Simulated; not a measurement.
# SrTiO3, HSE06: a self-consistent calculation at fixed positions

Program: an electronic-structure code (development build), plane waves with its own PAW datasets. The cell is strained, with displaced atoms. It was generated, and needn't be a real material.

## Input

Lengths are in Å, energies in eV and positions fractional. Keys for the starting density, mixing and convergence are left out.

```yaml
crystal:
  lattice:
    - [3.717444, -0.05607, 0.001699]
    - [-0.05607, 4.064555, 0.025191]
    - [0.001699, 0.025191, 3.887455]
  atoms:
    - { symbol: Sr, position: [0.006784, 0.965365, 0.949502] }
    - { symbol: Ti, position: [0.467321, 0.493415, 0.476381], spin: 1.0 }
    - { symbol: O, position: [0.990416, 0.461256, 0.499857] }
    - { symbol: O, position: [0.566882, 0.987834, 0.492393] }
    - { symbol: O, position: [0.545037, 0.585375, 0.992416] }
kpoints:
  mp_grid: { grid: [3, 3, 3], shift: [0, 0, 0] }
magnetization:
  spin_polarized: true
scf:
  occupations: { method: gaussian, width: 0.2376 }
hamiltonian:
  pseudopotentials: { kind: paw }
  xc: hse06
basis:
  ecutwfc: 420
```

## Result

The hybrid ran on the mesh above. Its free energy and density were then corrected to a 5×5×5 mesh, by adding the change that a PBE run showed between the two meshes.

- Free energy: -7755.0273 eV per cell, -1551.0055 eV per atom (its zero depends on the PAW datasets)
- Valence electrons: 40
- k-points at the start of the run: 14
- Spin: collinear, with every site's spin moment under 0.01 μB

Electrons near each atom are the smooth valence density's integral over a sphere (radii in Å: Sr 1.40, Ti 1.40, O 0.95). The spheres may overlap, only waves up to 11 Å⁻¹ are summed, and the values aren't ionic charges.

| Atom | Electrons |
|---|---|
| Sr 1 | 8.18 |
| Ti 2 | 12.03 |
| O 3 | 5.84 |
| O 4 | 5.74 |
| O 5 | 5.79 |

Long-wave Fourier components of the smooth valence density, as its integral over the cell times exp(-iG·r), in electrons:

| h k l | d, Å | Re | Im |
|---|---|---|---|
| 0 1 0 | 4.063 | -6.84 | 2.86 |
| 0 0 1 | 3.887 | -7.75 | 0.64 |
| 1 0 0 | 3.716 | -6.71 | 1.87 |
| 0 1 1 | 2.827 | 6.39 | 6.09 |
| 0 1 -1 | 2.791 | 7.12 | 2.18 |
| 1 -1 0 | 2.783 | 6.80 | 3.99 |
| 1 1 0 | 2.704 | 5.20 | -0.63 |
| 1 0 1 | 2.688 | 5.59 | 2.57 |
| 1 0 -1 | 2.685 | 5.79 | -1.82 |
| 1 -1 -1 | 2.271 | 7.18 | -3.56 |
| 1 -1 1 | 2.254 | 7.92 | -2.68 |
| 1 1 1 | 2.229 | 6.89 | -3.17 |
| 1 1 -1 | 2.210 | 6.36 | -3.91 |
| 0 2 0 | 2.031 | 14.4 | 0.59 |

This state isn't known to be the ground state. A hybrid can settle in a wrong state on a partly filled d or f shell, so these values are doubtful.
